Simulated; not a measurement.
# CaTiO3, r2SCAN: a self-consistent calculation at fixed positions

Program: an electronic-structure code (development build), plane waves with its own PAW datasets. The cell matches entry 1567490 of the Crystallography Open Database, at 1.030 times its volume per atom.

## Input

Lengths are in Å, energies in eV and positions fractional. Keys for the starting density, mixing and convergence are left out.

```yaml
crystal:
  lattice:
    - [3.935659, 0.0, 0.0]
    - [0.0, 3.935659, 0.0]
    - [0.0, 0.0, 3.935659]
  atoms:
    - { symbol: Ca, position: [0.0, 0.0, 0.0] }
    - { symbol: Ti, position: [0.5, 0.5, 0.5] }
    - { symbol: O, position: [0.0, 0.5, 0.5] }
    - { symbol: O, position: [0.5, 0.0, 0.5] }
    - { symbol: O, position: [0.5, 0.5, 0.0] }
kpoints:
  mp_grid: { grid: [5, 5, 5], shift: [0.5, 0.5, 0.5] }
magnetization:
  spin_polarized: false
scf:
  occupations: { method: fermi_dirac }
  lower_state_search: "off"
hamiltonian:
  pseudopotentials: { kind: paw }
  xc: r2scan
basis:
  ecutwfc: 500
```

## Result

- Free energy: -6040.7800 eV per cell, -1208.1560 eV per atom (its zero depends on the PAW datasets)
- Energy extrapolated to zero smearing: -6040.7800 eV per cell
- Valence electrons: 40
- k-points at the start of the run: 10
- Spin: not polarised

Electrons near each atom are the smooth valence density's integral over a sphere (radii in Å: Ca 1.40, Ti 1.40, O 0.95). The spheres may overlap, only waves up to 11 Å⁻¹ are summed, and the values aren't ionic charges.

| Atom | Electrons |
|---|---|
| Ca 1 | 8.28 |
| Ti 2 | 11.86 |
| O 3 | 5.74 |
| O 4 | 5.74 |
| O 5 | 5.74 |

Long-wave Fourier components of the smooth valence density, as its integral over the cell times exp(-iG·r), in electrons:

| h k l | d, Å | Re | Im |
|---|---|---|---|
| 0 0 1 | 3.936 | -6.96 | 0.00 |
| 0 1 0 | 3.936 | -6.96 | 0.00 |
| 1 0 0 | 3.936 | -6.96 | 0.00 |
| 0 1 1 | 2.783 | 7.58 | 0.00 |
| 0 1 -1 | 2.783 | 7.58 | 0.00 |
| 1 0 1 | 2.783 | 7.58 | 0.00 |
| 1 0 -1 | 2.783 | 7.58 | 0.00 |
| 1 1 0 | 2.783 | 7.58 | 0.00 |
| 1 -1 0 | 2.783 | 7.58 | 0.00 |
| 1 1 1 | 2.272 | 9.45 | 0.00 |
| 1 1 -1 | 2.272 | 9.45 | 0.00 |
| 1 -1 1 | 2.272 | 9.45 | 0.00 |
| 1 -1 -1 | 2.272 | 9.45 | 0.00 |
| 0 0 2 | 1.968 | 17.1 | 0.00 |

This state isn't known to be the ground state.
